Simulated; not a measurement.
# MgCe7O16, r2SCAN: a self-consistent calculation at fixed positions

Program: an electronic-structure code (development build), plane waves with its own PAW datasets. The cell is a crystal's, with a point defect. It was generated, and needn't be a real material.

## Input

Lengths are in Å, energies in eV and positions fractional. Keys for the starting density, mixing and convergence are left out.

```yaml
crystal:
  lattice:
    - [0.0, 5.46784066, 5.46784066]
    - [5.46784066, 0.0, 5.46784066]
    - [5.46784066, 5.46784066, 0.0]
  atoms:
    - { symbol: Mg, position: [0.0, 0.0, 0.0] }
    - { symbol: Ce, position: [0.0, 0.0, 0.5] }
    - { symbol: Ce, position: [0.0, 0.5, 0.0] }
    - { symbol: Ce, position: [0.0, 0.5, 0.5] }
    - { symbol: Ce, position: [0.5, 0.0, 0.0] }
    - { symbol: Ce, position: [0.5, 0.0, 0.5] }
    - { symbol: Ce, position: [0.5, 0.5, 0.0] }
    - { symbol: Ce, position: [0.5, 0.5, 0.5] }
    - { symbol: O, position: [0.126427669, 0.126427669, 0.126427669], spin: -1.0 }
    - { symbol: O, position: [0.126427669, 0.126427669, 0.620716993], spin: 1.0 }
    - { symbol: O, position: [0.126427669, 0.620716993, 0.126427669], spin: -1.0 }
    - { symbol: O, position: [0.125, 0.625, 0.625] }
    - { symbol: O, position: [0.620716993, 0.126427669, 0.126427669], spin: -1.0 }
    - { symbol: O, position: [0.625, 0.125, 0.625] }
    - { symbol: O, position: [0.625, 0.625, 0.125] }
    - { symbol: O, position: [0.625, 0.625, 0.625] }
    - { symbol: O, position: [0.375, 0.375, 0.375] }
    - { symbol: O, position: [0.375, 0.375, 0.875] }
    - { symbol: O, position: [0.375, 0.875, 0.375] }
    - { symbol: O, position: [0.379283007, 0.873572331, 0.873572331], spin: 1.0 }
    - { symbol: O, position: [0.875, 0.375, 0.375] }
    - { symbol: O, position: [0.873572331, 0.379283007, 0.873572331], spin: -1.0 }
    - { symbol: O, position: [0.873572331, 0.873572331, 0.379283007], spin: -1.0 }
    - { symbol: O, position: [0.873572331, 0.873572331, 0.873572331], spin: 1.0 }
kpoints:
  mp_grid: { grid: [3, 3, 3], shift: [0.0, 0.0, 0.0] }
magnetization:
  spin_polarized: true
scf:
  occupations: { method: gaussian, width: 0.0328 }
  lower_state_search: "off"
hamiltonian:
  pseudopotentials: { kind: paw }
  xc: r2scan
basis:
  ecutwfc: 500
total_charge: -1
```

## Result

- Free energy: -57180.4351 eV per cell, -2382.5181 eV per atom (its zero depends on the PAW datasets)
- Valence electrons: 191
- Spin: collinear
- Total spin moment of the cell: about -1.0 μB

Electrons near each atom are the smooth valence density's integral over a sphere (radii in Å: Mg 1.40, Ce 1.40, O 0.95). The spheres may overlap, only waves up to 11 Å⁻¹ are summed, and the values aren't ionic charges. The spin moments are the program's own, from other spheres that don't overlap.

| Atom | Electrons | Spin moment, μB |
|---|---|---|
| Mg 1 | 8.74 | 0.00 |
| Ce 2 | 9.37 | 0.01 |
| Ce 3 | 9.37 | 0.01 |
| Ce 4 | 9.37 | 0.01 |
| Ce 5 | 9.37 | 0.01 |
| Ce 6 | 9.37 | 0.01 |
| Ce 7 | 9.37 | 0.01 |
| Ce 8 | 9.38 | 0.01 |
| O 9 | 5.67 | -0.12 |
| O 10 | 5.67 | -0.12 |
| O 11 | 5.67 | -0.12 |
| O 12 | 5.72 | -0.02 |
| O 13 | 5.67 | -0.12 |
| O 14 | 5.72 | -0.02 |
| O 15 | 5.72 | -0.02 |
| O 16 | 5.72 | -0.02 |
| O 17 | 5.72 | -0.02 |
| O 18 | 5.72 | -0.02 |
| O 19 | 5.72 | -0.02 |
| O 20 | 5.67 | -0.12 |
| O 21 | 5.72 | -0.02 |
| O 22 | 5.67 | -0.12 |
| O 23 | 5.67 | -0.12 |
| O 24 | 5.67 | -0.12 |

Long-wave Fourier components of the smooth valence density, as its integral over the cell times exp(-iG·r), in electrons:

| h k l | d, Å | Re | Im |
|---|---|---|---|
| 0 1 0 | 6.314 | -0.78 | 0.00 |
| 1 0 0 | 6.314 | -0.78 | 0.00 |
| 0 0 1 | 6.314 | -0.78 | 0.00 |
| 1 1 1 | 6.314 | -0.78 | 0.00 |
| 0 1 1 | 5.468 | -0.77 | 0.00 |
| 1 0 1 | 5.468 | -0.77 | 0.00 |
| 1 1 0 | 5.468 | -0.77 | 0.00 |
| 1 -1 0 | 3.866 | 1.36 | 0.00 |
| 0 1 -1 | 3.866 | 1.36 | 0.00 |
| 1 0 -1 | 3.866 | 1.36 | 0.00 |
| 1 2 1 | 3.866 | 1.36 | 0.00 |
| 2 1 1 | 3.866 | 1.36 | 0.00 |
| 1 1 2 | 3.866 | 1.36 | 0.00 |
| 0 2 1 | 3.297 | 1.96 | 0.00 |

This state isn't known to be the ground state. An open f shell has many self-consistent states, and a run often ends in a higher one.
